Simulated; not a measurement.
# Hg6Sc2, r2SCAN: a self-consistent calculation at fixed positions

Program: an electronic-structure code (development build), plane waves with its own PAW datasets. The cell is a slab in vacuum. It was generated, and needn't be a real material.

## Input

Lengths are in Å, energies in eV and positions fractional. Keys for the starting density, mixing and convergence are left out.

```yaml
crystal:
  lattice:
    - [6.376424, 0.0, 0.0]
    - [-0.212454, 4.69184, 0.0]
    - [0.0, 0.0, 14.59722]
  atoms:
    - { symbol: Hg, position: [0.506697, 0.286582, 0.11292] }
    - { symbol: Hg, position: [0.507878, 0.718921, 0.258973] }
    - { symbol: Hg, position: [0.762895, 0.271473, 0.31779] }
    - { symbol: Hg, position: [0.001085, 0.684415, 0.269815] }
    - { symbol: Hg, position: [0.018469, 0.232939, 0.132994] }
    - { symbol: Hg, position: [0.736049, 0.766316, 0.067475] }
    - { symbol: Sc, position: [0.249909, 0.264459, 0.313797] }
    - { symbol: Sc, position: [0.236244, 0.731066, 0.068581] }
kpoints:
  mp_grid: { grid: [3, 4, 1], shift: [0.5, 0.0, 0.0] }
magnetization:
  spin_polarized: false
scf:
  occupations: { method: fermi_dirac }
  lower_state_search: "off"
hamiltonian:
  pseudopotentials: { kind: paw }
  xc: r2scan
basis:
  ecutwfc: 500
```

## Result

- Free energy: -87246.1961 eV per cell, -10905.7745 eV per atom (its zero depends on the PAW datasets)
- Energy extrapolated to zero smearing: -87246.1086 eV per cell
- Valence electrons: 142
- k-points at the start of the run: 7
- Spin: not polarised

Electrons near each atom are the smooth valence density's integral over a sphere (radii in Å: Hg 1.40, Sc 1.40). The spheres may overlap, only waves up to 11 Å⁻¹ are summed, and the values aren't ionic charges.

| Atom | Electrons |
|---|---|
| Hg 1 | 18.68 |
| Hg 2 | 18.67 |
| Hg 3 | 18.70 |
| Hg 4 | 18.78 |
| Hg 5 | 18.70 |
| Hg 6 | 18.63 |
| Sc 7 | 9.38 |
| Sc 8 | 9.33 |

Long-wave Fourier components of the smooth valence density, as its integral over the cell times exp(-iG·r), in electrons:

| h k l | d, Å | Re | Im |
|---|---|---|---|
| 0 0 1 | 14.597 | 39.7 | -106 |
| 0 0 2 | 7.299 | -35.5 | -30.2 |
| 1 0 0 | 6.370 | 0.61 | 16.6 |
| 1 0 1 | 5.838 | 6.41 | 0.71 |
| 1 0 -1 | 5.838 | -14.5 | 5.55 |
| 0 0 3 | 4.866 | 17.8 | -8.32 |
| 1 0 2 | 4.799 | -7.08 | 4.15 |
| 1 0 -2 | 4.799 | -3.11 | -3.25 |
| 0 1 0 | 4.692 | -13.9 | -1.11 |
| 0 1 1 | 4.467 | -2.45 | 19.0 |
| 0 1 -1 | 4.467 | 4.73 | -6.84 |
| 0 1 2 | 3.947 | 9.48 | -1.37 |
| 0 1 -2 | 3.947 | 11.2 | 3.63 |
| 1 0 3 | 3.867 | 4.23 | 14.9 |

This state isn't known to be the ground state.
